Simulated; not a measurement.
# Ir10Ce2, a composed functional: a self-consistent calculation at fixed positions

Program: an electronic-structure code (development build), plane waves with its own PAW datasets. The cell is a slab in vacuum. It was generated, and needn't be a real material.

## Input

Lengths are in Å, energies in eV and positions fractional. Keys for the starting density, mixing and convergence are left out.

```yaml
crystal:
  lattice:
    - [4.310769, 0.0, 0.0]
    - [-0.167647, 5.063022, 0.0]
    - [0.0, 0.0, 17.566328]
  atoms:
    - { symbol: Ir, position: [0.996705, 0.892834, 0.226758] }
    - { symbol: Ir, position: [0.065423, 0.372086, 0.500619] }
    - { symbol: Ir, position: [0.993019, 0.409677, 0.138088] }
    - { symbol: Ir, position: [0.979037, 0.867372, 0.387064] }
    - { symbol: Ce, position: [0.991225, 0.928118, 0.049503] }
    - { symbol: Ce, position: [0.030806, 0.392819, 0.302659] }
    - { symbol: Ir, position: [0.502104, 0.405613, 0.031197] }
    - { symbol: Ir, position: [0.544814, 0.896326, 0.309993] }
    - { symbol: Ir, position: [0.495049, 0.16444, 0.171062] }
    - { symbol: Ir, position: [0.517863, 0.671728, 0.442936] }
    - { symbol: Ir, position: [0.501338, 0.632929, 0.185831] }
    - { symbol: Ir, position: [0.503685, 0.128231, 0.442502] }
kpoints:
  mp_grid: { grid: [4, 4, 1], shift: [0.5, 0.0, 0.0] }
magnetization:
  spin_polarized: false
scf:
  occupations: { method: fermi_dirac }
  lower_state_search: standard
hamiltonian:
  pseudopotentials: { kind: paw }
  xc: { exchange: r2scan, correlation: pbe }
basis:
  ecutwfc: 500
```

## Result

- Free energy: -132639.0344 eV per cell, -11053.2529 eV per atom (its zero depends on the PAW datasets)
- Energy extrapolated to zero smearing: -132638.7777 eV per cell
- Valence electrons: 194
- k-points at the start of the run: 8
- Spin: not polarised

Electrons near each atom are the smooth valence density's integral over a sphere (radii in Å: Ir 1.40, Ce 1.40). The spheres may overlap, only waves up to 11 Å⁻¹ are summed, and the values aren't ionic charges.

| Atom | Electrons |
|---|---|
| Ir 1 | 16.36 |
| Ir 2 | 15.72 |
| Ir 3 | 16.28 |
| Ir 4 | 16.41 |
| Ce 5 | 9.25 |
| Ce 6 | 9.41 |
| Ir 7 | 15.77 |
| Ir 8 | 16.50 |
| Ir 9 | 16.32 |
| Ir 10 | 16.28 |
| Ir 11 | 16.41 |
| Ir 12 | 16.20 |

Long-wave Fourier components of the smooth valence density, as its integral over the cell times exp(-iG·r), in electrons:

| h k l | d, Å | Re | Im |
|---|---|---|---|
| 0 0 1 | 17.566 | -15.5 | -115 |
| 0 0 2 | 8.783 | 7.95 | -3.52 |
| 0 0 3 | 5.855 | -29.4 | -30.3 |
| 0 1 0 | 5.063 | 0.05 | 1.04 |
| 0 1 1 | 4.865 | -1.19 | -21.7 |
| 0 1 -1 | 4.865 | -24.8 | -0.05 |
| 0 0 4 | 4.392 | 10.9 | 29.5 |
| 0 1 2 | 4.386 | -40.4 | 3.10 |
| 0 1 -2 | 4.386 | 2.44 | -43.1 |
| 1 0 0 | 4.308 | -12.2 | 1.51 |
| 1 0 1 | 4.184 | 2.14 | 8.55 |
| 1 0 -1 | 4.184 | -6.54 | -4.13 |
| 1 0 2 | 3.868 | -10.2 | -8.55 |
| 1 0 -2 | 3.868 | -2.80 | -0.82 |

This state isn't known to be the ground state.
